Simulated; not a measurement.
# C2Cl2O4Pb2, r2SCAN: a self-consistent calculation at fixed positions

Program: an electronic-structure code (development build), plane waves with its own PAW datasets. The cell is strained, with displaced atoms. It was generated, and needn't be a real material.

## Input

Lengths are in Å, energies in eV and positions fractional. Keys for the starting density, mixing and convergence are left out.

```yaml
crystal:
  lattice:
    - [2.993768, 2.890245, 0.064869]
    - [2.967423, -2.863587, -0.016285]
    - [0.785293, -0.125821, -9.280657]
  atoms:
    - { symbol: C, position: [0.65478, 0.365201, 0.495377] }
    - { symbol: C, position: [0.392317, 0.611932, 0.508839] }
    - { symbol: Cl, position: [0.251702, 0.25962, 0.880487] }
    - { symbol: Cl, position: [0.722831, 0.702161, 0.115119] }
    - { symbol: O, position: [0.794667, 0.32338, 0.611098] }
    - { symbol: O, position: [0.672795, 0.220961, 0.387876] }
    - { symbol: O, position: [0.210534, 0.679445, 0.398819] }
    - { symbol: O, position: [0.327539, 0.78444, 0.601443] }
    - { symbol: Pb, position: [0.768595, 0.76779, 0.777129] }
    - { symbol: Pb, position: [0.223796, 0.203994, 0.228537] }
kpoints:
  mp_grid: { grid: [4, 5, 2], shift: [0.0, 0.5, 0.0] }
magnetization:
  spin_polarized: false
scf:
  occupations: { method: fermi_dirac }
  lower_state_search: "off"
hamiltonian:
  pseudopotentials: { kind: paw }
  xc: r2scan
basis:
  ecutwfc: 500
```

## Result

- Free energy: -28788.2675 eV per cell, -2878.8267 eV per atom (its zero depends on the PAW datasets)
- Energy extrapolated to zero smearing: -28788.2675 eV per cell
- Valence electrons: 74
- k-points at the start of the run: 22
- Spin: not polarised

Electrons near each atom are the smooth valence density's integral over a sphere (radii in Å: C 1.06, Cl 1.28, O 0.95, Pb 1.40). The spheres may overlap, only waves up to 11 Å⁻¹ are summed, and the values aren't ionic charges.

| Atom | Electrons |
|---|---|
| C 1 | 6.03 |
| C 2 | 5.92 |
| Cl 3 | 6.22 |
| Cl 4 | 6.22 |
| O 5 | 6.02 |
| O 6 | 6.09 |
| O 7 | 5.93 |
| O 8 | 6.12 |
| Pb 9 | 11.75 |
| Pb 10 | 11.74 |

Long-wave Fourier components of the smooth valence density, as its integral over the cell times exp(-iG·r), in electrons:

| h k l | d, Å | Re | Im |
|---|---|---|---|
| 0 0 1 | 9.284 | -12.1 | 0.12 |
| 0 0 2 | 4.642 | -7.73 | 0.59 |
| 1 0 0 | 4.157 | -4.00 | 0.46 |
| 0 1 0 | 4.110 | -4.35 | -0.10 |
| 0 1 1 | 3.864 | -7.22 | -0.84 |
| 1 0 1 | 3.842 | -7.10 | 0.53 |
| 1 0 -1 | 3.748 | 16.6 | 0.01 |
| 0 1 -1 | 3.661 | 16.5 | 1.10 |
| 0 1 2 | 3.195 | -3.09 | 1.65 |
| 1 0 2 | 3.149 | -2.26 | 0.16 |
| 0 0 3 | 3.095 | -7.68 | 0.36 |
| 1 0 -2 | 3.047 | -8.42 | -0.74 |
| 1 1 0 | 2.972 | -2.54 | -3.51 |
| 0 1 -2 | 2.972 | -9.67 | 0.30 |

This state isn't known to be the ground state.
